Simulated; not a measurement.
# Rh4Sn4, PBE: a self-consistent calculation at fixed positions

Program: an electronic-structure code (development build), plane waves with its own PAW datasets. The cell matches entry 7221174 of the Crystallography Open Database, at 0.990 times its volume per atom.

## Input

Lengths are in Å, energies in eV and positions fractional. Keys for the starting density, mixing and convergence are left out.

```yaml
crystal:
  lattice:
    - [5.114496, 0.0, 0.0]
    - [0.0, 5.114496, 0.0]
    - [0.0, 0.0, 5.114496]
  atoms:
    - { symbol: Rh, position: [0.1, 0.1, 0.1] }
    - { symbol: Rh, position: [0.4, 0.9, 0.6] }
    - { symbol: Rh, position: [0.6, 0.4, 0.9] }
    - { symbol: Rh, position: [0.9, 0.6, 0.4] }
    - { symbol: Sn, position: [0.4, 0.4, 0.4] }
    - { symbol: Sn, position: [0.1, 0.6, 0.9] }
    - { symbol: Sn, position: [0.9, 0.1, 0.6] }
    - { symbol: Sn, position: [0.6, 0.9, 0.1] }
kpoints:
  mp_grid: { grid: [4, 4, 4], shift: [0.0, 0.0, 0.0] }
magnetization:
  spin_polarized: false
scf:
  occupations: { method: fermi_dirac }
  lower_state_search: "off"
hamiltonian:
  pseudopotentials: { kind: paw }
  xc: pbe
basis:
  ecutwfc: 420
```

## Result

- Free energy: -49711.6780 eV per cell, -6213.9597 eV per atom (its zero depends on the PAW datasets)
- Energy extrapolated to zero smearing: -49711.6461 eV per cell
- Valence electrons: 124
- k-points at the start of the run: 11
- Spin: not polarised

Electrons near each atom are the smooth valence density's integral over a sphere (radii in Å: Rh 1.40, Sn 1.40). The spheres may overlap, only waves up to 11 Å⁻¹ are summed, and the values aren't ionic charges.

| Atom | Electrons |
|---|---|
| Rh 1 | 16.39 |
| Rh 2 | 16.39 |
| Rh 3 | 16.39 |
| Rh 4 | 16.39 |
| Sn 5 | 12.48 |
| Sn 6 | 12.48 |
| Sn 7 | 12.48 |
| Sn 8 | 12.48 |

Long-wave Fourier components of the smooth valence density, as its integral over the cell times exp(-iG·r), in electrons:

| h k l | d, Å | Re | Im |
|---|---|---|---|
| 0 1 1 | 3.616 | 0.00 | -5.57 |
| 0 1 -1 | 3.616 | 0.00 | -5.57 |
| 1 0 1 | 3.616 | 0.00 | -5.57 |
| 1 0 -1 | 3.616 | 0.00 | 5.57 |
| 1 1 0 | 3.616 | 0.00 | -5.57 |
| 1 -1 0 | 3.616 | 0.00 | -5.57 |
| 1 1 1 | 2.953 | 5.48 | 15.1 |
| 1 1 -1 | 2.953 | 5.48 | -15.1 |
| 1 -1 1 | 2.953 | 5.48 | -15.1 |
| 1 -1 -1 | 2.953 | 5.48 | 15.1 |
| 0 0 2 | 2.557 | 20.0 | 0.00 |
| 0 2 0 | 2.557 | 20.0 | 0.00 |
| 2 0 0 | 2.557 | 20.0 | 0.00 |
| 0 1 2 | 2.287 | 0.00 | -43.9 |

This state isn't known to be the ground state.
